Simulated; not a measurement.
# Eu8Ge4, PBE: a self-consistent calculation at fixed positions

Program: an electronic-structure code (development build), plane waves with its own PAW datasets. The cell is strained, with displaced atoms. It was generated, and needn't be a real material.

## Input

Lengths are in Å, energies in eV and positions fractional. Keys for the starting density, mixing and convergence are left out.

```yaml
crystal:
  lattice:
    - [8.196673, -0.031295, -0.024949]
    - [-0.020191, 5.254019, 0.030961]
    - [-0.029853, 0.057422, 9.574983]
  atoms:
    - { symbol: Eu, position: [0.025639, 0.259929, 0.676277] }
    - { symbol: Eu, position: [0.492176, 0.734021, 0.181138] }
    - { symbol: Eu, position: [0.506415, 0.257434, 0.810419] }
    - { symbol: Eu, position: [0.005923, 0.754902, 0.312731] }
    - { symbol: Ge, position: [0.252114, 0.252114, 0.393234] }
    - { symbol: Ge, position: [0.26272, 0.736963, 0.913633] }
    - { symbol: Ge, position: [0.764049, 0.229655, 0.094932] }
    - { symbol: Ge, position: [0.735333, 0.733941, 0.605165] }
    - { symbol: Eu, position: [0.143983, 0.240374, 0.088307] }
    - { symbol: Eu, position: [0.346032, 0.792294, 0.550735] }
    - { symbol: Eu, position: [0.647874, 0.269395, 0.416682] }
    - { symbol: Eu, position: [0.85372, 0.748184, 0.919859] }
kpoints:
  mp_grid: { grid: [3, 4, 2], shift: [0.0, 0.5, 0.0] }
magnetization:
  spin_polarized: false
scf:
  occupations: { method: fermi_dirac }
  lower_state_search: "off"
hamiltonian:
  pseudopotentials: { kind: paw }
  xc: pbe
basis:
  ecutwfc: 420
```

## Result

- Free energy: -87263.4698 eV per cell, -7271.9558 eV per atom (its zero depends on the PAW datasets)
- Energy extrapolated to zero smearing: -87259.9931 eV per cell
- Valence electrons: 192
- k-points at the start of the run: 12
- Spin: not polarised

Electrons near each atom are the smooth valence density's integral over a sphere (radii in Å: Eu 1.40, Ge 1.40). The spheres may overlap, only waves up to 11 Å⁻¹ are summed, and the values aren't ionic charges.

| Atom | Electrons |
|---|---|
| Eu 1 | 14.65 |
| Eu 2 | 14.68 |
| Eu 3 | 14.63 |
| Eu 4 | 14.68 |
| Ge 5 | 12.82 |
| Ge 6 | 12.71 |
| Ge 7 | 12.76 |
| Ge 8 | 12.73 |
| Eu 9 | 14.73 |
| Eu 10 | 14.74 |
| Eu 11 | 14.71 |
| Eu 12 | 14.71 |

Long-wave Fourier components of the smooth valence density, as its integral over the cell times exp(-iG·r), in electrons:

| h k l | d, Å | Re | Im |
|---|---|---|---|
| 0 0 1 | 9.574 | -0.57 | -4.51 |
| 1 0 0 | 8.196 | -0.57 | -3.48 |
| 1 0 -1 | 6.245 | 12.1 | 3.82 |
| 1 0 1 | 6.208 | 4.74 | 1.05 |
| 0 1 0 | 5.254 | -0.67 | -0.37 |
| 0 0 2 | 4.787 | 10.6 | 0.24 |
| 0 1 1 | 4.629 | -4.06 | 0.27 |
| 0 1 -1 | 4.583 | 3.30 | 2.45 |
| 1 -1 0 | 4.438 | 1.60 | -0.94 |
| 1 1 0 | 4.408 | 0.80 | -5.29 |
| 1 0 -2 | 4.145 | -11.0 | 2.02 |
| 1 0 2 | 4.123 | 8.32 | -5.33 |
| 2 0 0 | 4.098 | -11.2 | -2.88 |
| 1 -1 -1 | 4.047 | -4.34 | 5.15 |

This state isn't known to be the ground state.
